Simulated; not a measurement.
# Nd2O2Cl2, BLYP: a self-consistent calculation at fixed positions

Program: an electronic-structure code (development build), plane waves with its own PAW datasets. The cell matches entry 9009173 of the Crystallography Open Database, at 1.041 times its volume per atom.

## Input

Lengths are in Å, energies in eV and positions fractional. Keys for the starting density, mixing and convergence are left out.

```yaml
crystal:
  lattice:
    - [4.072164, 0.0, 0.0]
    - [0.0, 4.072164, 0.0]
    - [0.0, 0.0, 6.873423]
  atoms:
    - { symbol: Nd, position: [0.0, 0.5, 0.18] }
    - { symbol: Nd, position: [0.5, 0.0, 0.82] }
    - { symbol: O, position: [0.0, 0.0, 0.0] }
    - { symbol: O, position: [0.5, 0.5, 0.0] }
    - { symbol: Cl, position: [0.0, 0.5, 0.64] }
    - { symbol: Cl, position: [0.5, 0.0, 0.36] }
kpoints:
  mp_grid: { grid: [5, 5, 3], shift: [0.0, 0.0, 0.5] }
magnetization:
  spin_polarized: false
scf:
  occupations: { method: fermi_dirac, width: 0.0186 }
  lower_state_search: "off"
hamiltonian:
  pseudopotentials: { kind: paw }
  xc: blyp
basis:
  ecutwfc: 420
```

## Result

- Free energy: -18019.1840 eV per cell, -3003.1973 eV per atom (its zero depends on the PAW datasets)
- Energy extrapolated to zero smearing: -18019.1496 eV per cell
- Valence electrons: 54
- k-points at the start of the run: 12
- Spin: not polarised

Electrons near each atom are the smooth valence density's integral over a sphere (radii in Å: Nd 1.40, O 0.95, Cl 1.28). The spheres may overlap, only waves up to 11 Å⁻¹ are summed, and the values aren't ionic charges.

| Atom | Electrons |
|---|---|
| Nd 1 | 11.48 |
| Nd 2 | 11.48 |
| O 3 | 5.68 |
| O 4 | 5.68 |
| Cl 5 | 6.26 |
| Cl 6 | 6.26 |

Long-wave Fourier components of the smooth valence density, as its integral over the cell times exp(-iG·r), in electrons:

| h k l | d, Å | Re | Im |
|---|---|---|---|
| 0 0 1 | 6.873 | 13.7 | 0.00 |
| 0 1 1 | 3.503 | 0.00 | 7.44 |
| 0 1 -1 | 3.503 | 0.00 | -7.44 |
| 1 0 1 | 3.503 | 0.00 | -7.44 |
| 1 0 -1 | 3.503 | 0.00 | 7.44 |
| 0 0 2 | 3.437 | -1.34 | 0.00 |
| 1 1 0 | 2.880 | -10.3 | 0.00 |
| 1 -1 0 | 2.880 | -10.3 | 0.00 |
| 1 1 1 | 2.656 | 7.36 | 0.00 |
| 1 1 -1 | 2.656 | 7.36 | 0.00 |
| 1 -1 1 | 2.656 | 7.36 | 0.00 |
| 1 -1 -1 | 2.656 | 7.36 | 0.00 |
| 0 1 2 | 2.626 | 0.00 | 14.1 |
| 0 1 -2 | 2.626 | 0.00 | -14.1 |

A later search on this cell and these settings reached a state 23 meV per atom lower, so the state above isn't the ground state.
